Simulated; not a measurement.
# LaNiGa3, r2SCAN: a self-consistent calculation at fixed positions

Program: an electronic-structure code (development build), plane waves with its own PAW datasets. The cell is a known structure type with other elements put in, at an estimated volume. It was generated, and needn't be a real material.

## Input

Lengths are in Å, energies in eV and positions fractional. Keys for the starting density, mixing and convergence are left out.

```yaml
crystal:
  lattice:
    - [0.0, 4.221565, 0.0]
    - [4.221565, 0.0, 0.0]
    - [2.110782, 2.110782, -5.148324]
  atoms:
    - { symbol: La, position: [0.1336, 0.1336, 0.7328] }
    - { symbol: Ni, position: [0.5204, 0.5204, 0.9592] }
    - { symbol: Ga, position: [0.8827, 0.3827, 0.2346] }
    - { symbol: Ga, position: [0.3827, 0.8827, 0.2346] }
    - { symbol: Ga, position: [0.7515, 0.7515, 0.497] }
kpoints:
  mp_grid: { grid: [5, 5, 4], shift: [0.5, 0.5, 0.0] }
magnetization:
  spin_polarized: false
scf:
  occupations: { method: cold, width: 0.0748 }
  lower_state_search: "off"
hamiltonian:
  pseudopotentials: { kind: paw }
  xc: r2scan
basis:
  ecutwfc: 500
```

## Result

- Free energy: -23483.7276 eV per cell, -4696.7455 eV per atom (its zero depends on the PAW datasets)
- Energy extrapolated to zero smearing: -23483.7275 eV per cell
- Valence electrons: 68
- k-points at the start of the run: 33
- Spin: not polarised

Electrons near each atom are the smooth valence density's integral over a sphere (radii in Å: La 1.40, Ni 1.38, Ga 1.40). The spheres may overlap, only waves up to 11 Å⁻¹ are summed, and the values aren't ionic charges.

| Atom | Electrons |
|---|---|
| La 1 | 8.16 |
| Ni 2 | 17.82 |
| Ga 3 | 12.27 |
| Ga 4 | 12.27 |
| Ga 5 | 12.51 |

Long-wave Fourier components of the smooth valence density, as its integral over the cell times exp(-iG·r), in electrons:

| h k l | d, Å | Re | Im |
|---|---|---|---|
| 0 0 1 | 5.148 | 5.86 | -11.0 |
| 0 1 1 | 3.906 | -11.2 | -8.00 |
| 1 0 1 | 3.906 | -11.2 | -8.00 |
| 0 1 0 | 3.906 | -11.2 | 8.00 |
| 1 0 0 | 3.906 | -11.2 | 8.00 |
| 1 1 1 | 2.985 | 8.37 | 0.00 |
| 1 -1 0 | 2.985 | 8.37 | 0.00 |
| 0 1 2 | 2.663 | -14.7 | 5.53 |
| 1 0 2 | 2.663 | -14.7 | 5.53 |
| 0 1 -1 | 2.663 | -14.7 | -5.54 |
| 1 0 -1 | 2.663 | -14.7 | -5.54 |
| 1 1 2 | 2.582 | 1.89 | 22.5 |
| 1 1 0 | 2.582 | 1.90 | -22.5 |
| 1 -1 1 | 2.582 | 1.90 | 22.5 |

This state isn't known to be the ground state.
